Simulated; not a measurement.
# CdHgFe2, a composed functional: a self-consistent calculation at fixed positions

Program: an electronic-structure code (development build), plane waves with its own PAW datasets. The cell is a known structure type with other elements put in, at an estimated volume. It was generated, and needn't be a real material.

## Input

Lengths are in Å, energies in eV and positions fractional. Keys for the starting density, mixing and convergence are left out.

```yaml
crystal:
  lattice:
    - [3.051509, 1.775461, 0.0]
    - [3.051509, -1.775461, 0.0]
    - [0.132913, 0.0, -6.042923]
  atoms:
    - { symbol: Cd, position: [0.0, 0.0, 0.0] }
    - { symbol: Hg, position: [0.5, 0.5, 0.5] }
    - { symbol: Fe, position: [0.3343, 0.3343, 0.2067] }
    - { symbol: Fe, position: [0.6657, 0.6657, 0.7933] }
kpoints:
  mp_grid: { grid: [6, 6, 3], shift: [0.0, 0.0, 0.5] }
magnetization:
  spin_polarized: false
scf:
  occupations: { method: fermi_dirac }
  lower_state_search: "off"
hamiltonian:
  pseudopotentials: { kind: paw }
  xc: { exchange: { slater: 0.27, rpw86: 0.73 }, correlation: pbe }
basis:
  ecutwfc: 420
```

## Result

- Free energy: -30946.7422 eV per cell, -7736.6855 eV per atom (its zero depends on the PAW datasets)
- Energy extrapolated to zero smearing: -30946.5735 eV per cell
- Valence electrons: 72
- k-points at the start of the run: 34
- Spin: not polarised

Electrons near each atom are the smooth valence density's integral over a sphere (radii in Å: Cd 1.40, Hg 1.40, Fe 1.40). The spheres may overlap, only waves up to 11 Å⁻¹ are summed, and the values aren't ionic charges.

| Atom | Electrons |
|---|---|
| Cd 1 | 19.41 |
| Hg 2 | 19.29 |
| Fe 3 | 16.35 |
| Fe 4 | 16.35 |

Long-wave Fourier components of the smooth valence density, as its integral over the cell times exp(-iG·r), in electrons:

| h k l | d, Å | Re | Im |
|---|---|---|---|
| 0 0 1 | 6.043 | 8.19 | 0.00 |
| 0 1 0 | 3.069 | -10.8 | 0.00 |
| 1 0 0 | 3.069 | -10.8 | 0.00 |
| 1 1 0 | 3.051 | 15.0 | 0.00 |
| 0 0 2 | 3.022 | 6.34 | 0.00 |
| 0 1 1 | 2.749 | 3.09 | 0.00 |
| 1 0 1 | 2.749 | 3.09 | 0.00 |
| 1 1 1 | 2.748 | 16.5 | 0.00 |
| 0 1 -1 | 2.724 | 38.9 | 0.00 |
| 1 0 -1 | 2.724 | 38.9 | 0.00 |
| 1 1 -1 | 2.700 | -19.8 | 0.00 |
| 1 1 2 | 2.171 | 34.6 | 0.00 |
| 0 1 2 | 2.165 | 1.14 | 0.00 |
| 1 0 2 | 2.165 | 1.14 | 0.00 |

This state isn't known to be the ground state.
